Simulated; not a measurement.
# Tl2Ti2P2S10, a composed functional: a self-consistent calculation at fixed positions

Program: an electronic-structure code (development build), plane waves with its own PAW datasets. The cell is strained, with displaced atoms. It was generated, and needn't be a real material.

## Input

Lengths are in Å, energies in eV and positions fractional. Keys for the starting density, mixing and convergence are left out.

```yaml
crystal:
  lattice:
    - [6.569588, 0.012284, -0.165728]
    - [-0.235709, 7.110665, 0.027062]
    - [-1.494951, -2.566577, 8.807333]
  atoms:
    - { symbol: Tl, position: [0.270682, 0.329554, 0.555108] }
    - { symbol: Tl, position: [0.72328, 0.680718, 0.464731] }
    - { symbol: Ti, position: [0.498568, 0.275546, 0.997411] }
    - { symbol: Ti, position: [0.49595, 0.730049, 0.001082] }
    - { symbol: P, position: [0.712562, 0.104649, 0.273121] }
    - { symbol: P, position: [0.264289, 0.917387, 0.741886] }
    - { symbol: S, position: [0.396077, 0.060803, 0.163419] }
    - { symbol: S, position: [0.61682, 0.972937, 0.836229] }
    - { symbol: S, position: [0.343577, 0.545782, 0.141249] }
    - { symbol: S, position: [0.658661, 0.481315, 0.874741] }
    - { symbol: S, position: [0.881456, 0.301337, 0.187075] }
    - { symbol: S, position: [0.146947, 0.695132, 0.826166] }
    - { symbol: S, position: [0.175839, 0.164296, 0.816103] }
    - { symbol: S, position: [0.826465, 0.811323, 0.154304] }
    - { symbol: S, position: [0.772098, 0.222622, 0.488645] }
    - { symbol: S, position: [0.237803, 0.824512, 0.486056] }
kpoints:
  mp_grid: { grid: [3, 3, 2], shift: [0.0, 0.5, 0.0] }
magnetization:
  spin_polarized: false
scf:
  occupations: { method: fermi_dirac }
  lower_state_search: "off"
hamiltonian:
  pseudopotentials: { kind: paw }
  xc: { exchange: r2scan, correlation: pbesol }
basis:
  ecutwfc: 500
```

## Result

- Free energy: -38582.0275 eV per cell, -2411.3767 eV per atom (its zero depends on the PAW datasets)
- Energy extrapolated to zero smearing: -38582.0253 eV per cell
- Valence electrons: 120
- k-points at the start of the run: 10
- Spin: not polarised

Electrons near each atom are the smooth valence density's integral over a sphere (radii in Å: Tl 1.40, Ti 1.40, P 1.39, S 1.32). The spheres may overlap, only waves up to 11 Å⁻¹ are summed, and the values aren't ionic charges.

| Atom | Electrons |
|---|---|
| Tl 1 | 11.11 |
| Tl 2 | 11.09 |
| Ti 3 | 10.79 |
| Ti 4 | 10.98 |
| P 5 | 5.32 |
| P 6 | 5.31 |
| S 7 | 5.44 |
| S 8 | 5.30 |
| S 9 | 5.31 |
| S 10 | 5.37 |
| S 11 | 5.30 |
| S 12 | 5.38 |
| S 13 | 5.73 |
| S 14 | 5.31 |
| S 15 | 5.55 |
| S 16 | 5.19 |

Long-wave Fourier components of the smooth valence density, as its integral over the cell times exp(-iG·r), in electrons:

| h k l | d, Å | Re | Im |
|---|---|---|---|
| 0 0 1 | 8.774 | 10.5 | 0.54 |
| 0 1 0 | 6.831 | -2.37 | -0.36 |
| 1 0 0 | 6.434 | -26.1 | -0.78 |
| 0 1 -1 | 6.306 | 1.87 | 0.75 |
| 1 0 -1 | 5.771 | -36.0 | -0.22 |
| 1 -1 0 | 4.897 | 7.95 | -0.47 |
| 0 1 1 | 4.784 | 1.88 | 1.59 |
| 1 0 1 | 4.753 | -5.27 | -0.20 |
| 1 1 -1 | 4.659 | 6.02 | 2.79 |
| 1 1 0 | 4.496 | -4.57 | -1.32 |
| 0 0 2 | 4.387 | 22.3 | -0.27 |
| 1 -1 1 | 4.363 | -0.73 | 1.98 |
| 0 1 -2 | 4.270 | -6.61 | 1.14 |
| 1 -1 -1 | 4.194 | -11.1 | -2.50 |

This state isn't known to be the ground state.
